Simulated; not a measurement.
# Mn4Ge4Tm4, PBE: a self-consistent calculation at fixed positions

Program: an electronic-structure code (development build), plane waves with its own PAW datasets. The cell is a known structure type with other elements put in, then strained and with its atoms displaced. It was generated, and needn't be a real material.

## Input

Lengths are in Å, energies in eV and positions fractional. Keys for the starting density, mixing and convergence are left out.

```yaml
crystal:
  lattice:
    - [6.796583, 0.114395, -0.098774]
    - [0.06686, 3.999125, 0.052176]
    - [-0.114512, 0.103495, 8.2552]
  atoms:
    - { symbol: Mn, position: [0.131797, 0.231672, 0.064479] }
    - { symbol: Mn, position: [0.35773, 0.745961, 0.557087] }
    - { symbol: Mn, position: [0.634087, 0.235771, 0.437522] }
    - { symbol: Mn, position: [0.858143, 0.753552, 0.944811] }
    - { symbol: Ge, position: [0.26427, 0.250515, 0.366243] }
    - { symbol: Ge, position: [0.223997, 0.745097, 0.873163] }
    - { symbol: Ge, position: [0.764496, 0.262029, 0.130227] }
    - { symbol: Ge, position: [0.742348, 0.749765, 0.624255] }
    - { symbol: Tm, position: [0.012801, 0.233119, 0.671733] }
    - { symbol: Tm, position: [0.483755, 0.761582, 0.180797] }
    - { symbol: Tm, position: [0.541075, 0.267159, 0.814715] }
    - { symbol: Tm, position: [0.974501, 0.782686, 0.318282] }
kpoints:
  mp_grid: { grid: [3, 5, 2], shift: [0.0, 0.5, 0.5] }
magnetization:
  spin_polarized: false
scf:
  occupations: { method: fermi_dirac }
  lower_state_search: "off"
hamiltonian:
  pseudopotentials: { kind: paw }
  xc: pbe
basis:
  ecutwfc: 420
```

## Result

- Free energy: -84422.2937 eV per cell, -7035.1911 eV per atom (its zero depends on the PAW datasets)
- Energy extrapolated to zero smearing: -84421.3486 eV per cell
- Valence electrons: 208
- k-points at the start of the run: 15
- Spin: not polarised

Electrons near each atom are the smooth valence density's integral over a sphere (radii in Å: Mn 1.40, Ge 1.40, Tm 1.40). The spheres may overlap, only waves up to 11 Å⁻¹ are summed, and the values aren't ionic charges.

| Atom | Electrons |
|---|---|
| Mn 1 | 14.40 |
| Mn 2 | 14.33 |
| Mn 3 | 14.43 |
| Mn 4 | 14.43 |
| Ge 5 | 13.14 |
| Ge 6 | 13.07 |
| Ge 7 | 13.21 |
| Ge 8 | 13.17 |
| Tm 9 | 20.96 |
| Tm 10 | 20.94 |
| Tm 11 | 20.91 |
| Tm 12 | 20.97 |

Long-wave Fourier components of the smooth valence density, as its integral over the cell times exp(-iG·r), in electrons:

| h k l | d, Å | Re | Im |
|---|---|---|---|
| 0 0 1 | 8.251 | -1.49 | -2.32 |
| 1 0 0 | 6.792 | 2.15 | 5.16 |
| 1 0 -1 | 5.320 | 3.96 | 0.51 |
| 1 0 1 | 5.170 | -0.65 | 1.85 |
| 0 0 2 | 4.125 | -13.1 | -2.59 |
| 0 1 0 | 3.996 | 6.21 | -0.07 |
| 0 1 1 | 3.634 | 11.9 | -3.66 |
| 1 0 -2 | 3.572 | -8.80 | 0.05 |
| 0 1 -1 | 3.560 | -16.8 | 6.41 |
| 1 1 0 | 3.497 | 8.28 | -0.25 |
| 1 0 2 | 3.481 | 12.5 | -3.52 |
| 2 0 0 | 3.396 | 16.2 | -3.30 |
| 1 -1 0 | 3.394 | 4.14 | -0.59 |
| 1 1 1 | 3.229 | -1.14 | 2.92 |

This state isn't known to be the ground state.
